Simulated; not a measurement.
# Ho2Nb2O8, PBE: a self-consistent calculation at fixed positions

Program: an electronic-structure code (development build), plane waves with its own PAW datasets. The cell is strained, with displaced atoms. It was generated, and needn't be a real material.

## Input

Lengths are in Å, energies in eV and positions fractional. Keys for the starting density, mixing and convergence are left out.

```yaml
crystal:
  lattice:
    - [-0.381226, -0.019031, 5.270702]
    - [5.470771, 0.018044, 0.036916]
    - [2.563416, 5.659169, 2.634683]
  atoms:
    - { symbol: Ho, position: [0.872064, 0.134859, 0.231224] }
    - { symbol: Ho, position: [0.132106, 0.864949, 0.748173] }
    - { symbol: Nb, position: [0.358804, 0.621972, 0.292283] }
    - { symbol: Nb, position: [0.638165, 0.394959, 0.723067] }
    - { symbol: O, position: [0.506598, 0.286178, 0.430097] }
    - { symbol: O, position: [0.069947, 0.774113, 0.461207] }
    - { symbol: O, position: [0.502552, 0.689535, 0.578257] }
    - { symbol: O, position: [0.913428, 0.215411, 0.575993] }
    - { symbol: O, position: [0.795866, 0.45704, 0.915811] }
    - { symbol: O, position: [0.277589, 0.148177, 0.905053] }
    - { symbol: O, position: [0.216188, 0.537205, 0.083356] }
    - { symbol: O, position: [0.70257, 0.869546, 0.072516] }
kpoints:
  mp_grid: { grid: [4, 4, 3], shift: [0.0, 0.5, 0.0] }
magnetization:
  spin_polarized: false
scf:
  occupations: { method: fermi_dirac }
  lower_state_search: "off"
hamiltonian:
  pseudopotentials: { kind: paw }
  xc: pbe
basis:
  ecutwfc: 420
```

## Result

- Free energy: -36292.2978 eV per cell, -3024.3582 eV per atom (its zero depends on the PAW datasets)
- Energy extrapolated to zero smearing: -36291.5404 eV per cell
- Valence electrons: 116
- k-points at the start of the run: 24
- Spin: not polarised

Electrons near each atom are the smooth valence density's integral over a sphere (radii in Å: Ho 1.40, Nb 1.40, O 0.95). The spheres may overlap, only waves up to 11 Å⁻¹ are summed, and the values aren't ionic charges.

| Atom | Electrons |
|---|---|
| Ho 1 | 18.79 |
| Ho 2 | 18.82 |
| Nb 3 | 11.64 |
| Nb 4 | 12.00 |
| O 5 | 5.65 |
| O 6 | 5.69 |
| O 7 | 5.76 |
| O 8 | 5.65 |
| O 9 | 5.72 |
| O 10 | 5.69 |
| O 11 | 5.64 |
| O 12 | 5.69 |

Long-wave Fourier components of the smooth valence density, as the integral over the cell of the density times exp(-iG·r), in electrons:

| h k l | d, Å | Re | Im |
|---|---|---|---|
| 0 0 1 | 5.660 | -3.56 | 2.57 |
| 0 1 1 | 4.929 | -6.48 | -3.37 |
| 0 1 0 | 4.905 | 3.28 | -0.06 |
| 1 0 0 | 4.792 | 10.1 | 0.13 |
| 1 0 1 | 4.768 | 13.5 | 2.45 |
| 1 -1 0 | 3.923 | -2.30 | 0.64 |
| 1 1 1 | 3.675 | -2.26 | -0.29 |
| 1 -1 -1 | 3.239 | -41.6 | 1.88 |
| 1 -1 1 | 3.210 | 43.5 | 4.11 |
| 0 1 2 | 3.113 | -7.14 | -1.65 |
| 0 1 -1 | 3.095 | 9.29 | -1.73 |
| 1 1 0 | 3.083 | 41.3 | -0.41 |
| 1 1 2 | 3.081 | -38.4 | -1.52 |
| 1 0 -1 | 3.078 | -4.66 | 0.91 |

This state isn't known to be the ground state. Spin polarisation was switched off, and a magnetic state may lie much lower.
